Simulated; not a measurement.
# Rh4Se8, r2SCAN: a self-consistent calculation at fixed positions

Program: an electronic-structure code (development build), plane waves with its own PAW datasets. The cell matches entry 1538722 of the Crystallography Open Database, at 0.977 times its volume per atom.

## Input

Lengths are in Å, energies in eV and positions fractional. Keys for the starting density, mixing and convergence are left out.

```yaml
crystal:
  lattice:
    - [5.93606059, 0.0, 0.0]
    - [0.0, 5.93606059, 0.0]
    - [0.0, 0.0, 5.93606059]
  atoms:
    - { symbol: Rh, position: [0.0, 0.0, 0.0] }
    - { symbol: Rh, position: [0.5, 0.0, 0.5] }
    - { symbol: Rh, position: [0.5, 0.5, 0.0] }
    - { symbol: Rh, position: [0.0, 0.5, 0.5] }
    - { symbol: Se, position: [0.3827, 0.3827, 0.3827] }
    - { symbol: Se, position: [0.1173, 0.6173, 0.8827] }
    - { symbol: Se, position: [0.8827, 0.1173, 0.6173] }
    - { symbol: Se, position: [0.6173, 0.8827, 0.1173] }
    - { symbol: Se, position: [0.6173, 0.6173, 0.6173] }
    - { symbol: Se, position: [0.8827, 0.3827, 0.1173] }
    - { symbol: Se, position: [0.1173, 0.8827, 0.3827] }
    - { symbol: Se, position: [0.3827, 0.1173, 0.8827] }
kpoints:
  mp_grid: { grid: [3, 3, 3], shift: [0.0, 0.0, 0.0] }
magnetization:
  spin_polarized: false
scf:
  occupations: { method: gaussian, width: 0.0163 }
  lower_state_search: "off"
hamiltonian:
  pseudopotentials: { kind: paw }
  xc: r2scan
basis:
  ecutwfc: 500
```

## Result

- Free energy: -69491.2180 eV per cell, -5790.9348 eV per atom (its zero depends on the PAW datasets)
- Energy extrapolated to zero smearing: -69491.2180 eV per cell
- Valence electrons: 196
- k-points at the start of the run: 4
- Spin: not polarised

Electrons near each atom are the smooth valence density's integral over a sphere (radii in Å: Rh 1.40, Se 1.40). The spheres may overlap, only waves up to 11 Å⁻¹ are summed, and the values aren't ionic charges.

| Atom | Electrons |
|---|---|
| Rh 1 | 16.58 |
| Rh 2 | 16.58 |
| Rh 3 | 16.58 |
| Rh 4 | 16.58 |
| Se 5 | 15.22 |
| Se 6 | 15.22 |
| Se 7 | 15.22 |
| Se 8 | 15.22 |
| Se 9 | 15.22 |
| Se 10 | 15.22 |
| Se 11 | 15.22 |
| Se 12 | 15.22 |

Long-wave Fourier components of the smooth valence density, as its integral over the cell times exp(-iG·r), in electrons:

| h k l | d, Å | Re | Im |
|---|---|---|---|
| 1 1 1 | 3.427 | 9.45 | 0.00 |
| 1 1 -1 | 3.427 | 9.45 | 0.00 |
| 1 -1 1 | 3.427 | 9.45 | 0.00 |
| 1 -1 -1 | 3.427 | 9.45 | 0.00 |
| 0 0 2 | 2.968 | 50.8 | 0.00 |
| 0 2 0 | 2.968 | 50.8 | 0.00 |
| 2 0 0 | 2.968 | 50.8 | 0.00 |
| 0 2 1 | 2.655 | 53.3 | 0.00 |
| 0 2 -1 | 2.655 | -53.3 | 0.00 |
| 1 0 2 | 2.655 | 53.3 | 0.00 |
| 1 0 -2 | 2.655 | -53.3 | 0.00 |
| 2 1 0 | 2.655 | 53.3 | 0.00 |
| 2 -1 0 | 2.655 | -53.3 | 0.00 |
| 1 2 1 | 2.423 | -36.8 | 0.00 |

This state isn't known to be the ground state.
